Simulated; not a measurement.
# LaSe, a composed functional: a self-consistent calculation at fixed positions

Program: an electronic-structure code (development build), plane waves with its own PAW datasets. The cell is a known structure type with other elements put in, at an estimated volume. It was generated, and needn't be a real material.

## Input

Lengths are in Å, energies in eV and positions fractional. Keys for the starting density, mixing and convergence are left out.

```yaml
crystal:
  lattice:
    - [0.0, 3.012041, 3.012041]
    - [3.012041, 0.0, 3.012041]
    - [3.012041, 3.012041, 0.0]
  atoms:
    - { symbol: La, position: [0.0, 0.0, 0.0] }
    - { symbol: Se, position: [0.5, 0.5, 0.5] }
kpoints:
  mp_grid: { grid: [3, 3, 3], shift: [0, 0, 0] }
magnetization:
  spin_polarized: false
scf:
  occupations: { method: fermi_dirac }
hamiltonian:
  pseudopotentials: { kind: paw }
  xc:
    exchange: pbe
    correlation: pbe
    exx: { coeff: 0.28, omega: 0.311 }
basis:
  ecutwfc: 420
```

## Result

The hybrid ran on the mesh above. Its free energy and density were then corrected to a 5×5×5 mesh, by adding the change that a PBE run showed between the two meshes.

- Free energy: -11730.1246 eV per cell, -5865.0623 eV per atom (its zero depends on the PAW datasets)
- Valence electrons: 27
- k-points at the start of the run: 4
- Spin: not polarised

Electrons near each atom are the smooth valence density's integral over a sphere (radii in Å: La 1.40, Se 1.40). The spheres may overlap, only waves up to 11 Å⁻¹ are summed, and the values aren't ionic charges.

| Atom | Electrons |
|---|---|
| La 1 | 8.19 |
| Se 2 | 15.24 |

Long-wave Fourier components of the smooth valence density, as its integral over the cell times exp(-iG·r), in electrons:

| h k l | d, Å | Re | Im |
|---|---|---|---|
| 0 0 1 | 3.478 | -6.97 | 0.00 |
| 0 1 0 | 3.478 | -6.97 | 0.00 |
| 1 0 0 | 3.478 | -6.97 | 0.00 |
| 1 1 1 | 3.478 | -6.97 | 0.00 |
| 0 1 1 | 3.012 | 14.9 | 0.00 |
| 1 0 1 | 3.012 | 14.9 | 0.00 |
| 1 1 0 | 3.012 | 14.9 | 0.00 |
| 0 1 -1 | 2.130 | 10.0 | 0.00 |
| 1 0 -1 | 2.130 | 10.0 | 0.00 |
| 1 1 2 | 2.130 | 10.0 | 0.00 |
| 1 2 1 | 2.130 | 10.0 | 0.00 |
| 1 -1 0 | 2.130 | 10.0 | 0.00 |
| 2 1 1 | 2.130 | 10.0 | 0.00 |
| 0 1 2 | 1.816 | -6.06 | 0.00 |

This state isn't known to be the ground state.
